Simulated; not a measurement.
# MnSi2, PBE: a self-consistent calculation at fixed positions

Program: an electronic-structure code (development build), plane waves with its own PAW datasets. The cell is a known structure type with other elements put in, then strained and with its atoms displaced. It was generated, and needn't be a real material.

## Input

Lengths are in Å, energies in eV and positions fractional. Keys for the starting density, mixing and convergence are left out.

```yaml
crystal:
  lattice:
    - [3.596892, 0.031038, 0.01219]
    - [-1.771566, 3.053697, -0.019071]
    - [0.012324, -0.015148, 3.669268]
  atoms:
    - { symbol: Mn, position: [0.984981, 0.99123, 0.964178] }
    - { symbol: Si, position: [0.362553, 0.658274, 0.533032] }
    - { symbol: Si, position: [0.652144, 0.341585, 0.508269] }
kpoints:
  mp_grid: { grid: [6, 6, 5], shift: [0.0, 0.5, 0.5] }
magnetization:
  spin_polarized: false
scf:
  occupations: { method: fermi_dirac }
  lower_state_search: "off"
hamiltonian:
  pseudopotentials: { kind: paw }
  xc: pbe
basis:
  ecutwfc: 420
```

## Result

- Free energy: -5166.1519 eV per cell, -1722.0506 eV per atom (its zero depends on the PAW datasets)
- Energy extrapolated to zero smearing: -5166.0559 eV per cell
- Valence electrons: 23
- k-points at the start of the run: 90
- Spin: not polarised

Electrons near each atom are the smooth valence density's integral over a sphere (radii in Å: Mn 1.40, Si 1.40). The spheres may overlap, only waves up to 11 Å⁻¹ are summed, and the values aren't ionic charges.

| Atom | Electrons |
|---|---|
| Mn 1 | 14.45 |
| Si 2 | 4.40 |
| Si 3 | 4.37 |

Long-wave Fourier components of the smooth valence density, as its integral over the cell times exp(-iG·r), in electrons:

| h k l | d, Å | Re | Im |
|---|---|---|---|
| 0 0 1 | 3.669 | 7.83 | 3.11 |
| 1 0 0 | 3.127 | 9.06 | 1.11 |
| 1 -1 0 | 3.080 | 9.90 | 0.47 |
| 0 1 0 | 3.069 | 9.25 | 0.60 |
| 1 0 1 | 2.382 | 8.99 | 2.70 |
| 1 0 -1 | 2.378 | 9.28 | -1.13 |
| 1 -1 1 | 2.371 | 8.63 | 2.32 |
| 0 1 -1 | 2.364 | 9.16 | -1.45 |
| 1 -1 -1 | 2.347 | 8.81 | -1.63 |
| 0 1 1 | 2.344 | 8.75 | 2.40 |
| 0 0 2 | 1.835 | 6.15 | 2.97 |
| 2 -1 0 | 1.798 | 6.31 | 0.93 |
| 1 1 0 | 1.792 | 6.33 | 1.01 |
| 1 -2 0 | 1.765 | 6.14 | -0.08 |

This state isn't known to be the ground state.
